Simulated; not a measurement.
# O4I2Cl5, a composed functional: a self-consistent calculation at fixed positions

Program: an electronic-structure code (development build), plane waves with its own PAW datasets. The cell is a known structure type with other elements put in, at an estimated volume, with no exact symmetry. It was generated, and needn't be a real material.

## Input

Lengths are in Å, energies in eV and positions fractional. Keys for the starting density, mixing and convergence are left out.

```yaml
crystal:
  lattice:
    - [6.308829, 0.0, 0.0]
    - [-0.572685, 6.545782, 0.0]
    - [-1.525154, 2.749067, 7.902977]
  atoms:
    - { symbol: O, position: [0.126, 0.462, 0.532] }
    - { symbol: I, position: [0.3456, 0.5362, 0.4391] }
    - { symbol: Cl, position: [0.5956, 0.7019, 0.5981] }
    - { symbol: Cl, position: [0.9508, 0.0316, 0.2733] }
    - { symbol: Cl, position: [0.1546, 0.8725, 0.803] }
    - { symbol: O, position: [0.51, 0.291, 0.439] }
    - { symbol: Cl, position: [0.7808, 0.6601, 0.0717] }
    - { symbol: O, position: [0.856, 0.213, 0.848] }
    - { symbol: O, position: [0.311, 0.741, 0.209] }
    - { symbol: I, position: [0.0, 0.0, 0.0] }
    - { symbol: Cl, position: [0.3276, 0.2342, 0.0077] }
kpoints:
  mp_grid: { grid: [3, 3, 3], shift: [0.5, 0.5, 0.0] }
magnetization:
  spin_polarized: false
scf:
  occupations: { method: fermi_dirac, width: 0.1266 }
  lower_state_search: "off"
hamiltonian:
  pseudopotentials: { kind: paw }
  xc: { exchange: { rpw86: 0.77, rpbe: 0.23 }, correlation: pbe }
total_charge: 1
basis:
  ecutwfc: 420
```

## Result

- Free energy: -22849.1275 eV per cell, -2077.1934 eV per atom (its zero depends on the PAW datasets)
- Energy extrapolated to zero smearing: -22848.8905 eV per cell
- Valence electrons: 92
- k-points at the start of the run: 14
- Spin: not polarised

Electrons near each atom are the smooth valence density's integral over a sphere (radii in Å: O 0.95, I 1.40, Cl 1.28). The spheres may overlap, only waves up to 11 Å⁻¹ are summed, and the values aren't ionic charges.

| Atom | Electrons |
|---|---|
| O 1 | 5.73 |
| I 2 | 15.86 |
| Cl 3 | 6.08 |
| Cl 4 | 6.04 |
| Cl 5 | 6.03 |
| O 6 | 5.37 |
| Cl 7 | 6.03 |
| O 8 | 5.64 |
| O 9 | 5.46 |
| I 10 | 15.36 |
| Cl 11 | 6.02 |

Long-wave Fourier components of the smooth valence density, as its integral over the cell times exp(-iG·r), in electrons:

| h k l | d, Å | Re | Im |
|---|---|---|---|
| 0 0 1 | 7.903 | 2.93 | -7.23 |
| 1 0 0 | 6.204 | 8.43 | -15.3 |
| 0 1 0 | 6.182 | 0.07 | 4.27 |
| 0 1 1 | 5.900 | 36.6 | 1.77 |
| 1 0 -1 | 5.310 | 31.1 | 5.47 |
| 1 -1 -1 | 4.628 | 6.33 | -12.5 |
| 1 0 1 | 4.540 | 18.8 | 15.4 |
| 1 -1 0 | 4.444 | 22.4 | 11.7 |
| 1 1 0 | 4.318 | 27.3 | 7.16 |
| 0 1 -1 | 4.240 | 26.6 | -5.76 |
| 1 1 1 | 3.993 | 11.7 | -17.0 |
| 0 1 2 | 3.974 | 2.56 | -7.00 |
| 0 0 2 | 3.951 | 23.3 | 7.78 |
| 1 -1 -2 | 3.658 | 23.9 | 4.56 |

This state isn't known to be the ground state.
